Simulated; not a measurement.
# Zr4O4Se4, PBE with spin-orbit coupling: a self-consistent calculation at fixed positions

Program: an electronic-structure code (development build), plane waves with its own PAW datasets. The cell is a known structure type with other elements put in, at an estimated volume. It was generated, and needn't be a real material.

## Input

Lengths are in Å, energies in eV and positions fractional. Keys for the starting density, mixing and convergence are left out.

```yaml
crystal:
  lattice:
    - [5.93121, 0.0, 0.0]
    - [0.0, 5.93121, 0.0]
    - [0.0, 0.0, 5.93121]
  atoms:
    - { symbol: Zr, position: [0.307, 0.307, 0.307] }
    - { symbol: Zr, position: [0.193, 0.693, 0.807] }
    - { symbol: Zr, position: [0.807, 0.193, 0.693] }
    - { symbol: Zr, position: [0.693, 0.807, 0.193] }
    - { symbol: O, position: [0.928, 0.928, 0.928] }
    - { symbol: O, position: [0.572, 0.072, 0.428] }
    - { symbol: O, position: [0.428, 0.572, 0.072] }
    - { symbol: O, position: [0.072, 0.428, 0.572] }
    - { symbol: Se, position: [0.572, 0.572, 0.572] }
    - { symbol: Se, position: [0.928, 0.428, 0.072] }
    - { symbol: Se, position: [0.072, 0.928, 0.428] }
    - { symbol: Se, position: [0.428, 0.072, 0.928] }
kpoints:
  mp_grid: { grid: [3, 3, 3], shift: [0.5, 0.5, 0.5] }
magnetization:
  noncollinear: true
  spin_orbit: true
scf:
  occupations: { method: fermi_dirac, width: 0.0269 }
hamiltonian:
  pseudopotentials: { kind: paw_fr }
  xc: pbe
basis:
  ecutwfc: 420
```

## Result

- Free energy: -40902.3191 eV per cell, -3408.5266 eV per atom (its zero depends on the PAW datasets)
- Energy extrapolated to zero smearing: -40902.3191 eV per cell
- Valence electrons: 136
- k-points at the start of the run: 4
- Spin: spinor wavefunctions, with every site's spin moment under 0.01 μB

Electrons near each atom are the smooth valence density's integral over a sphere (radii in Å: Zr 1.40, O 0.95, Se 1.40). The spheres may overlap, only waves up to 11 Å⁻¹ are summed, and the values aren't ionic charges.

| Atom | Electrons |
|---|---|
| Zr 1 | 9.95 |
| Zr 2 | 9.95 |
| Zr 3 | 9.95 |
| Zr 4 | 9.95 |
| O 5 | 5.66 |
| O 6 | 5.66 |
| O 7 | 5.66 |
| O 8 | 5.66 |
| Se 9 | 15.24 |
| Se 10 | 15.24 |
| Se 11 | 15.24 |
| Se 12 | 15.24 |

Long-wave Fourier components of the smooth valence density, as its integral over the cell times exp(-iG·r), in electrons:

| h k l | d, Å | Re | Im |
|---|---|---|---|
| 0 1 1 | 4.194 | 0.00 | -1.86 |
| 0 1 -1 | 4.194 | 0.00 | -1.86 |
| 1 0 1 | 4.194 | 0.00 | -1.86 |
| 1 0 -1 | 4.194 | 0.00 | 1.86 |
| 1 1 0 | 4.194 | 0.00 | -1.86 |
| 1 -1 0 | 4.194 | 0.00 | -1.86 |
| 1 1 1 | 3.424 | -21.6 | 16.4 |
| 1 1 -1 | 3.424 | -21.6 | -16.4 |
| 1 -1 1 | 3.424 | -21.6 | -16.4 |
| 1 -1 -1 | 3.424 | -21.6 | 16.4 |
| 0 0 2 | 2.966 | 20.7 | 0.00 |
| 0 2 0 | 2.966 | 20.7 | 0.00 |
| 2 0 0 | 2.966 | 20.7 | 0.00 |
| 0 1 2 | 2.652 | 0.00 | 35.3 |

This state isn't known to be the ground state.
